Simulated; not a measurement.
# Pd2Si2LuB, a composed functional: a self-consistent calculation at fixed positions

Program: an electronic-structure code (development build), plane waves with its own PAW datasets. The cell is a crystal's, with a point defect. It was generated, and needn't be a real material.

## Input

Lengths are in Å, energies in eV and positions fractional. Keys for the starting density, mixing and convergence are left out.

```yaml
crystal:
  lattice:
    - [0.042823, 4.381917, 0.024547]
    - [4.113752, 0.042823, 0.068543]
    - [1.995731, 2.182805, -4.917908]
  atoms:
    - { symbol: Pd, position: [0.720833, 0.209689, 0.49267] }
    - { symbol: Pd, position: [0.246241, 0.799194, 0.475681] }
    - { symbol: Si, position: [0.364357, 0.390756, 0.275796] }
    - { symbol: Si, position: [0.595489, 0.633548, 0.790789] }
    - { symbol: Lu, position: [0.993896, 0.017638, 0.0062] }
    - { symbol: B, position: [0.699033, 0.540029, 0.050442] }
kpoints:
  mp_grid: { grid: [5, 5, 4], shift: [0.0, 0.0, 0.5] }
magnetization:
  spin_polarized: false
scf:
  occupations: { method: fermi_dirac }
  lower_state_search: "off"
hamiltonian:
  pseudopotentials: { kind: paw }
  xc: { exchange: { rpbe: 0.71, slater: 0.29 }, correlation: pbesol }
basis:
  ecutwfc: 420
```

## Result

- Free energy: -29939.7739 eV per cell, -4989.9623 eV per atom (its zero depends on the PAW datasets)
- Energy extrapolated to zero smearing: -29939.7370 eV per cell
- Valence electrons: 72
- k-points at the start of the run: 50
- Spin: not polarised

Electrons near each atom are the smooth valence density's integral over a sphere (radii in Å: Pd 1.40, Si 1.40, Lu 1.40, B 1.15). The spheres may overlap, only waves up to 11 Å⁻¹ are summed, and the values aren't ionic charges.

| Atom | Electrons |
|---|---|
| Pd 1 | 17.58 |
| Pd 2 | 17.61 |
| Si 3 | 4.81 |
| Si 4 | 4.11 |
| Lu 5 | 22.94 |
| B 6 | 3.90 |

Long-wave Fourier components of the smooth valence density, as its integral over the cell times exp(-iG·r), in electrons:

| h k l | d, Å | Re | Im |
|---|---|---|---|
| 0 0 1 | 4.962 | -6.46 | -4.66 |
| 1 0 0 | 4.024 | 13.9 | 2.21 |
| 1 0 1 | 3.992 | 17.7 | 2.54 |
| 0 1 0 | 3.844 | 22.3 | -1.62 |
| 0 1 1 | 3.755 | 8.71 | -1.48 |
| 1 1 1 | 3.028 | -3.12 | -7.82 |
| 1 -1 0 | 2.969 | -2.60 | -1.35 |
| 1 0 -1 | 2.654 | 18.7 | 2.63 |
| 1 0 2 | 2.626 | 17.6 | 0.64 |
| 1 1 0 | 2.623 | 35.2 | -0.91 |
| 0 1 -1 | 2.620 | 8.44 | -0.23 |
| 1 -1 1 | 2.566 | 34.9 | 4.93 |
| 1 1 2 | 2.549 | 33.3 | 1.84 |
| 0 1 2 | 2.537 | 18.3 | -1.65 |

This state isn't known to be the ground state.
